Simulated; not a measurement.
# Pd6Ag2, a composed functional: a self-consistent calculation at fixed positions

Program: an electronic-structure code (development build), plane waves with its own PAW datasets. The cell is a known structure type with other elements put in, at an estimated volume. It was generated, and needn't be a real material.

## Input

Lengths are in Å, energies in eV and positions fractional. Keys for the starting density, mixing and convergence are left out.

```yaml
crystal:
  lattice:
    - [4.979245, 0.0, 0.0]
    - [0.0, 4.979245, 0.0]
    - [0.0, 0.0, 4.979245]
  atoms:
    - { symbol: Pd, position: [0.25, 0.0, 0.5] }
    - { symbol: Pd, position: [0.5, 0.75, 0.0] }
    - { symbol: Pd, position: [0.75, 0.0, 0.5] }
    - { symbol: Pd, position: [0.5, 0.25, 0.0] }
    - { symbol: Pd, position: [0.0, 0.5, 0.75] }
    - { symbol: Pd, position: [0.0, 0.5, 0.25] }
    - { symbol: Ag, position: [0.0, 0.0, 0.0] }
    - { symbol: Ag, position: [0.5, 0.5, 0.5] }
kpoints:
  mp_grid: { grid: [4, 4, 4], shift: [0.0, 0.0, 0.0] }
magnetization:
  spin_polarized: false
scf:
  occupations: { method: fermi_dirac }
  lower_state_search: "off"
hamiltonian:
  pseudopotentials: { kind: paw }
  xc: { exchange: slater, correlation: pbe }
basis:
  ecutwfc: 420
```

## Result

- Free energy: -55566.8708 eV per cell, -6945.8589 eV per atom (its zero depends on the PAW datasets)
- Energy extrapolated to zero smearing: -55566.7322 eV per cell
- Valence electrons: 146
- k-points at the start of the run: 10
- Spin: not polarised

Electrons near each atom are the smooth valence density's integral over a sphere (radii in Å: Pd 1.40, Ag 1.40). The spheres may overlap, only waves up to 11 Å⁻¹ are summed, and the values aren't ionic charges.

| Atom | Electrons |
|---|---|
| Pd 1 | 17.31 |
| Pd 2 | 17.31 |
| Pd 3 | 17.31 |
| Pd 4 | 17.31 |
| Pd 5 | 17.31 |
| Pd 6 | 17.31 |
| Ag 7 | 18.24 |
| Ag 8 | 18.24 |

Long-wave Fourier components of the smooth valence density, as its integral over the cell times exp(-iG·r), in electrons:

| h k l | d, Å | Re | Im |
|---|---|---|---|
| 0 1 1 | 3.521 | 1.96 | 0.00 |
| 0 1 -1 | 3.521 | 1.96 | 0.00 |
| 1 0 1 | 3.521 | 1.96 | 0.00 |
| 1 0 -1 | 3.521 | 1.96 | 0.00 |
| 1 1 0 | 3.521 | 1.96 | 0.00 |
| 1 -1 0 | 3.521 | 1.96 | 0.00 |
| 0 0 2 | 2.490 | 40.8 | 0.00 |
| 0 2 0 | 2.490 | 40.8 | 0.00 |
| 2 0 0 | 2.490 | 40.8 | 0.00 |
| 0 1 2 | 2.227 | 34.1 | 0.00 |
| 0 1 -2 | 2.227 | 34.1 | 0.00 |
| 0 2 1 | 2.227 | -34.1 | 0.00 |
| 0 2 -1 | 2.227 | -34.1 | 0.00 |
| 1 0 2 | 2.227 | -34.1 | 0.00 |

This state isn't known to be the ground state.
